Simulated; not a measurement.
# NHgCl6Cs2, PBE: a self-consistent calculation at fixed positions

Program: an electronic-structure code (development build), plane waves with its own PAW datasets. The cell is a known structure type with other elements put in, then strained and with its atoms displaced. It was generated, and needn't be a real material.

## Input

Lengths are in Å, energies in eV and positions fractional. Keys for the starting density, mixing and convergence are left out.

```yaml
crystal:
  lattice:
    - [0.0169, 7.469628, -0.100422]
    - [7.415569, 0.0169, 0.080496]
    - [3.657346, 3.816729, -5.708388]
  atoms:
    - { symbol: "N", position: [0.968726, 0.983606, 0.038379] }
    - { symbol: Hg, position: [0.486618, 0.471395, 0.002002] }
    - { symbol: Cl, position: [0.264981, 0.311445, 0.427762] }
    - { symbol: Cl, position: [0.738719, 0.67757, 0.563841] }
    - { symbol: Cs, position: [0.730195, 0.225532, 0.566286] }
    - { symbol: Cs, position: [0.261361, 0.771493, 0.438725] }
    - { symbol: Cl, position: [0.244242, 0.218139, 0.983154] }
    - { symbol: Cl, position: [0.236248, 0.774902, 0.973904] }
    - { symbol: Cl, position: [0.775762, 0.732797, 0.016885] }
    - { symbol: Cl, position: [0.743806, 0.189347, 0.013398] }
kpoints:
  mp_grid: { grid: [3, 3, 3], shift: [0.0, 0.5, 0.0] }
magnetization:
  spin_polarized: false
scf:
  occupations: { method: fermi_dirac }
  lower_state_search: "off"
hamiltonian:
  pseudopotentials: { kind: paw }
  xc: pbe
basis:
  ecutwfc: 420
```

## Result

- Free energy: -32020.7956 eV per cell, -3202.0796 eV per atom (its zero depends on the PAW datasets)
- Energy extrapolated to zero smearing: -32020.7218 eV per cell
- Valence electrons: 85
- k-points at the start of the run: 14
- Spin: not polarised

Electrons near each atom are the smooth valence density's integral over a sphere (radii in Å: N 1.02, Hg 1.40, Cl 1.28, Cs 1.40). The spheres may overlap, only waves up to 11 Å⁻¹ are summed, and the values aren't ionic charges.

| Atom | Electrons |
|---|---|
| N 1 | 4.04 |
| Hg 2 | 18.44 |
| Cl 3 | 6.17 |
| Cl 4 | 6.14 |
| Cs 5 | 6.69 |
| Cs 6 | 6.68 |
| Cl 7 | 6.09 |
| Cl 8 | 6.07 |
| Cl 9 | 6.05 |
| Cl 10 | 6.08 |

Long-wave Fourier components of the smooth valence density, as its integral over the cell times exp(-iG·r), in electrons:

| h k l | d, Å | Re | Im |
|---|---|---|---|
| 1 0 1 | 6.322 | -17.0 | -1.58 |
| 0 1 0 | 6.275 | -12.1 | -2.31 |
| 1 0 0 | 6.171 | -13.9 | -0.73 |
| 0 1 1 | 6.154 | -6.08 | -2.90 |
| 0 0 1 | 5.696 | 22.2 | -0.88 |
| 1 1 1 | 5.274 | 19.8 | 6.12 |
| 1 -1 0 | 5.248 | 19.7 | -3.81 |
| 1 -1 1 | 3.926 | 20.3 | -3.93 |
| 1 1 2 | 3.877 | 17.1 | 3.71 |
| 1 1 0 | 3.863 | 17.9 | 5.75 |
| 1 -1 -1 | 3.797 | 16.9 | -0.20 |
| 2 0 1 | 3.734 | 17.6 | 2.74 |
| 0 2 1 | 3.707 | 17.5 | 0.80 |
| 1 0 2 | 3.421 | 5.02 | -1.43 |

This state isn't known to be the ground state.
